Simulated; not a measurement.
# In2Li4, PBE: a self-consistent calculation at fixed positions

Program: an electronic-structure code (development build), plane waves with its own PAW datasets. The cell is a known structure type with other elements put in, then strained and with its atoms displaced. It was generated, and needn't be a real material.

## Input

Lengths are in Å, energies in eV and positions fractional. Keys for the starting density, mixing and convergence are left out.

```yaml
crystal:
  lattice:
    - [2.114815, 4.030978, -0.034594]
    - [-2.294234, 4.134566, -0.129713]
    - [0.118478, -0.118159, 5.78141]
  atoms:
    - { symbol: In, position: [0.341759, 0.334198, 0.261405] }
    - { symbol: In, position: [0.633669, 0.701927, 0.794389] }
    - { symbol: Li, position: [0.256476, 0.385936, 0.717381] }
    - { symbol: Li, position: [0.690228, 0.630918, 0.243995] }
    - { symbol: Li, position: [0.962155, 0.045434, 0.010804] }
    - { symbol: Li, position: [0.987132, 0.050445, 0.500479] }
kpoints:
  mp_grid: { grid: [5, 5, 3], shift: [0.0, 0.5, 0.5] }
magnetization:
  spin_polarized: false
scf:
  occupations: { method: gaussian, width: 0.0875 }
  lower_state_search: "off"
hamiltonian:
  pseudopotentials: { kind: paw }
  xc: pbe
basis:
  ecutwfc: 420
```

## Result

- Free energy: -12015.2624 eV per cell, -2002.5437 eV per atom (its zero depends on the PAW datasets)
- Energy extrapolated to zero smearing: -12015.2553 eV per cell
- Valence electrons: 38
- k-points at the start of the run: 38
- Spin: not polarised

Electrons near each atom are the smooth valence density's integral over a sphere (radii in Å: In 1.40, Li 1.40). The spheres may overlap, only waves up to 11 Å⁻¹ are summed, and the values aren't ionic charges.

| Atom | Electrons |
|---|---|
| In 1 | 11.51 |
| In 2 | 11.49 |
| Li 3 | 2.92 |
| Li 4 | 2.96 |
| Li 5 | 2.77 |
| Li 6 | 2.69 |

Long-wave Fourier components of the smooth valence density, as its integral over the cell times exp(-iG·r), in electrons:

| h k l | d, Å | Re | Im |
|---|---|---|---|
| 0 0 1 | 5.774 | 1.83 | -0.63 |
| 1 1 0 | 4.077 | -7.05 | -0.58 |
| 0 1 0 | 3.948 | -6.41 | -0.30 |
| 1 0 0 | 3.805 | -7.60 | -0.30 |
| 1 1 -1 | 3.394 | -11.6 | -1.64 |
| 0 1 -1 | 3.347 | 11.9 | 1.50 |
| 1 1 1 | 3.271 | 10.1 | -3.32 |
| 1 0 1 | 3.202 | -9.86 | 2.62 |
| 0 1 1 | 3.178 | -11.6 | 4.44 |
| 1 0 -1 | 3.153 | 7.32 | 3.10 |
| 0 0 2 | 2.887 | -13.2 | 3.79 |
| 1 1 -2 | 2.401 | 7.74 | 0.71 |
| 0 1 -2 | 2.394 | 12.4 | 0.15 |
| 1 2 0 | 2.360 | 17.5 | -2.93 |

This state isn't known to be the ground state.
